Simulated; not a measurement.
# Na2Al2H8, a composed functional: a self-consistent calculation at fixed positions

Program: an electronic-structure code (development build), plane waves with its own PAW datasets. The cell is strained, with displaced atoms. It was generated, and needn't be a real material.

## Input

Lengths are in Å, energies in eV and positions fractional. Keys for the starting density, mixing and convergence are left out.

```yaml
crystal:
  lattice:
    - [-0.001238, 4.827897, 0.001234]
    - [4.821917, -0.001238, -0.050718]
    - [2.465782, 2.411981, -5.295669]
  atoms:
    - { symbol: Na, position: [0.368322, 0.137591, 0.751953] }
    - { symbol: Na, position: [0.616026, 0.875227, 0.248677] }
    - { symbol: Al, position: [0.878914, 0.640175, 0.735294] }
    - { symbol: Al, position: [0.128667, 0.390545, 0.248652] }
    - { symbol: H, position: [0.631697, 0.302151, 0.922321] }
    - { symbol: H, position: [0.810512, 0.451734, 0.410918] }
    - { symbol: H, position: [0.941857, 0.79511, 0.922541] }
    - { symbol: H, position: [0.285884, 0.130655, 0.420407] }
    - { symbol: H, position: [0.368395, 0.697072, 0.082907] }
    - { symbol: H, position: [0.197037, 0.565217, 0.580524] }
    - { symbol: H, position: [0.053606, 0.222199, 0.083675] }
    - { symbol: H, position: [0.724806, 0.862376, 0.584485] }
kpoints:
  mp_grid: { grid: [4, 4, 4], shift: [0.0, 0.0, 0.5] }
magnetization:
  spin_polarized: false
scf:
  occupations: { method: methfessel_paxton, width: 0.068 }
  lower_state_search: "off"
hamiltonian:
  pseudopotentials: { kind: paw }
  xc:
    exchange: { pbe: { weight: 1.0, kappa: 1.241, mu: 0.1637 } }
    correlation: lyp
basis:
  ecutwfc: 420
```

## Result

- Free energy: -4152.4648 eV per cell, -346.0387 eV per atom (its zero depends on the PAW datasets)
- Energy extrapolated to zero smearing: -4152.4648 eV per cell
- Valence electrons: 32
- k-points at the start of the run: 32
- Spin: not polarised

Electrons near each atom are the smooth valence density's integral over a sphere (radii in Å: Na 1.40, Al 1.40, H 0.66). The spheres may overlap, only waves up to 11 Å⁻¹ are summed, and the values aren't ionic charges.

| Atom | Electrons |
|---|---|
| Na 1 | 8.30 |
| Na 2 | 8.32 |
| Al 3 | 2.48 |
| Al 4 | 2.49 |
| H 5 | 0.70 |
| H 6 | 0.73 |
| H 7 | 0.69 |
| H 8 | 0.70 |
| H 9 | 0.74 |
| H 10 | 0.73 |
| H 11 | 0.70 |
| H 12 | 0.75 |

Long-wave Fourier components of the smooth valence density, as the integral over the cell of the density times exp(-iG·r), in electrons:

| h k l | d, Å | Re | Im |
|---|---|---|---|
| 0 0 1 | 5.270 | 0.09 | -0.09 |
| 0 1 1 | 4.420 | 8.59 | -0.41 |
| 1 0 0 | 4.390 | -8.06 | -0.54 |
| 1 0 1 | 4.388 | 7.70 | 0.50 |
| 0 1 0 | 4.350 | 7.69 | -0.16 |
| 1 -1 0 | 3.412 | 0.48 | 0.02 |
| 1 1 1 | 3.411 | -0.70 | 0.05 |
| 1 -1 -1 | 2.884 | -13.8 | -1.22 |
| 1 1 2 | 2.882 | 14.0 | 0.14 |
| 0 1 2 | 2.868 | -6.87 | 0.45 |
| 1 -1 1 | 2.845 | 13.9 | 1.42 |
| 1 1 0 | 2.845 | -13.8 | -0.01 |
| 1 0 -1 | 2.841 | -7.75 | -0.44 |
| 1 0 2 | 2.840 | 7.90 | 0.33 |

This state isn't known to be the ground state.
